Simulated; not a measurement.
# B2ErCo2, HSE06: a self-consistent calculation at fixed positions

Program: an electronic-structure code (development build), plane waves with its own PAW datasets. The cell matches entry 1510992 of the Crystallography Open Database, at 1.024 times its volume per atom.

## Input

Lengths are in Å, energies in eV and positions fractional. Keys for the starting density, mixing and convergence are left out.

```yaml
crystal:
  lattice:
    - [0.0, 3.572819, 0.0]
    - [3.572819, 0.0, 0.0]
    - [1.786409, 1.786409, -4.616445]
  symmetry: { detect: false, time_reversal: true }
  atoms:
    - { symbol: B, position: [0.375, 0.375, 0.25] }
    - { symbol: B, position: [0.625, 0.625, 0.75] }
    - { symbol: Er, position: [0.0, 0.0, 0.0], spin: 3.0 }
    - { symbol: Co, position: [0.75, 0.25, 0.5], spin: 3.0 }
    - { symbol: Co, position: [0.25, 0.75, 0.5], spin: 3.0 }
kpoints:
  mp_grid: { grid: [3, 3, 2], shift: [0, 0, 0] }
magnetization:
  spin_polarized: true
scf:
  occupations: { method: fermi_dirac }
hamiltonian:
  pseudopotentials: { kind: paw }
  xc: hse06
basis:
  ecutwfc: 420
```

## Result

- Free energy: -22648.8343 eV per cell, -4529.7669 eV per atom (its zero depends on the PAW datasets)
- Energy extrapolated to zero smearing: -22648.8175 eV per cell
- Valence electrons: 62
- k-points at the start of the run: 10
- Spin: collinear
- Total spin moment of the cell: about 5.9 μB

Electrons near each atom are the smooth valence density's integral over a sphere (radii in Å: B 1.15, Er 1.40, Co 1.39). The spheres may overlap, only waves up to 11 Å⁻¹ are summed, and the values aren't ionic charges. The spin moments are the program's own, from other spheres that don't overlap.

| Atom | Electrons | Spin moment, μB |
|---|---|---|
| B 1 | 2.85 | -0.17 |
| B 2 | 2.85 | -0.17 |
| Er 3 | 19.86 | 3.01 |
| Co 4 | 17.17 | 1.66 |
| Co 5 | 17.17 | 1.66 |

Long-wave Fourier components of the smooth valence density, as its integral over the cell times exp(-iG·r), in electrons:

| h k l | d, Å | Re | Im |
|---|---|---|---|
| 0 0 1 | 4.616 | -11.8 | 0.00 |
| 0 1 0 | 3.332 | 13.1 | 0.00 |
| 1 0 0 | 3.332 | 13.1 | 0.00 |
| 0 1 1 | 3.332 | 13.1 | 0.00 |
| 1 0 1 | 3.332 | 13.1 | 0.00 |
| 1 -1 0 | 2.526 | -8.17 | 0.00 |
| 1 1 1 | 2.526 | -8.17 | 0.00 |
| 0 1 -1 | 2.332 | 12.9 | 0.00 |
| 1 0 -1 | 2.332 | 12.9 | 0.00 |
| 0 1 2 | 2.332 | 12.9 | 0.00 |
| 1 0 2 | 2.332 | 12.9 | 0.00 |
| 0 0 2 | 2.308 | 31.4 | 0.00 |
| 1 1 0 | 2.216 | 32.0 | 0.00 |
| 1 -1 1 | 2.216 | 32.0 | 0.00 |

This state isn't known to be the ground state. A hybrid can settle in a wrong state on a partly filled d or f shell, so these values are doubtful.
